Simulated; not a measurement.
# Rh6CaAs4, PBE: a self-consistent calculation at fixed positions

Program: an electronic-structure code (development build), plane waves with its own PAW datasets. The cell is a crystal's, with a point defect. It was generated, and needn't be a real material.

## Input

Lengths are in Å, energies in eV and positions fractional. Keys for the starting density, mixing and convergence are left out.

```yaml
crystal:
  lattice:
    - [7.338499, 0.251199, 0.069288]
    - [-3.451705, 6.073208, -0.095929]
    - [0.036131, -0.036901, 3.867426]
  atoms:
    - { symbol: Rh, position: [0.558668, 0.435563, 0.988538] }
    - { symbol: Rh, position: [0.91213, 0.473287, 0.954783] }
    - { symbol: Rh, position: [0.526029, 0.048431, 0.972959] }
    - { symbol: Ca, position: [0.002685, 0.020107, 0.009275] }
    - { symbol: As, position: [0.784716, 0.189255, 0.531657] }
    - { symbol: As, position: [0.375678, 0.151583, 0.503794] }
    - { symbol: As, position: [0.819316, 0.62198, 0.498908] }
    - { symbol: Rh, position: [0.338224, 0.622791, 0.092326] }
    - { symbol: Rh, position: [0.204489, 0.805687, 0.496677] }
    - { symbol: As, position: [0.589762, 0.756154, 0.458141] }
    - { symbol: Rh, position: [0.191162, 0.360462, 0.455638] }
kpoints:
  mp_grid: { grid: [3, 3, 5], shift: [0.0, 0.0, 0.5] }
magnetization:
  spin_polarized: false
scf:
  occupations: { method: fermi_dirac, width: 0.0116 }
  lower_state_search: "off"
hamiltonian:
  pseudopotentials: { kind: paw }
  xc: pbe
basis:
  ecutwfc: 420
```

## Result

- Free energy: -59657.9544 eV per cell, -5423.4504 eV per atom (its zero depends on the PAW datasets)
- Energy extrapolated to zero smearing: -59657.9521 eV per cell
- Valence electrons: 172
- k-points at the start of the run: 23
- Spin: not polarised

Electrons near each atom are the smooth valence density's integral over a sphere (radii in Å: Rh 1.40, Ca 1.40, As 1.40). The spheres may overlap, only waves up to 11 Å⁻¹ are summed, and the values aren't ionic charges.

| Atom | Electrons |
|---|---|
| Rh 1 | 16.50 |
| Rh 2 | 16.52 |
| Rh 3 | 16.48 |
| Ca 4 | 8.57 |
| As 5 | 14.34 |
| As 6 | 14.78 |
| As 7 | 14.59 |
| Rh 8 | 16.93 |
| Rh 9 | 16.57 |
| As 10 | 14.53 |
| Rh 11 | 16.58 |

Long-wave Fourier components of the smooth valence density, as its integral over the cell times exp(-iG·r), in electrons:

| h k l | d, Å | Re | Im |
|---|---|---|---|
| 1 0 0 | 6.504 | -18.4 | -2.88 |
| 0 1 0 | 6.187 | -17.7 | -1.65 |
| 1 -1 0 | 6.119 | -15.7 | -5.21 |
| 0 0 1 | 3.866 | -15.6 | -5.02 |
| 1 1 0 | 3.706 | -5.68 | -6.63 |
| 2 -1 0 | 3.662 | 4.32 | -4.23 |
| 1 -2 0 | 3.492 | -8.80 | -3.21 |
| 1 0 1 | 3.333 | -20.8 | 11.6 |
| 1 0 -1 | 3.313 | 1.84 | 2.78 |
| 0 1 -1 | 3.309 | -19.9 | -10.3 |
| 1 -1 1 | 3.309 | 5.07 | -8.68 |
| 2 0 0 | 3.252 | -4.47 | 8.43 |
| 0 1 1 | 3.249 | -2.72 | -0.56 |
| 1 -1 -1 | 3.230 | -19.4 | 6.96 |

This state isn't known to be the ground state.
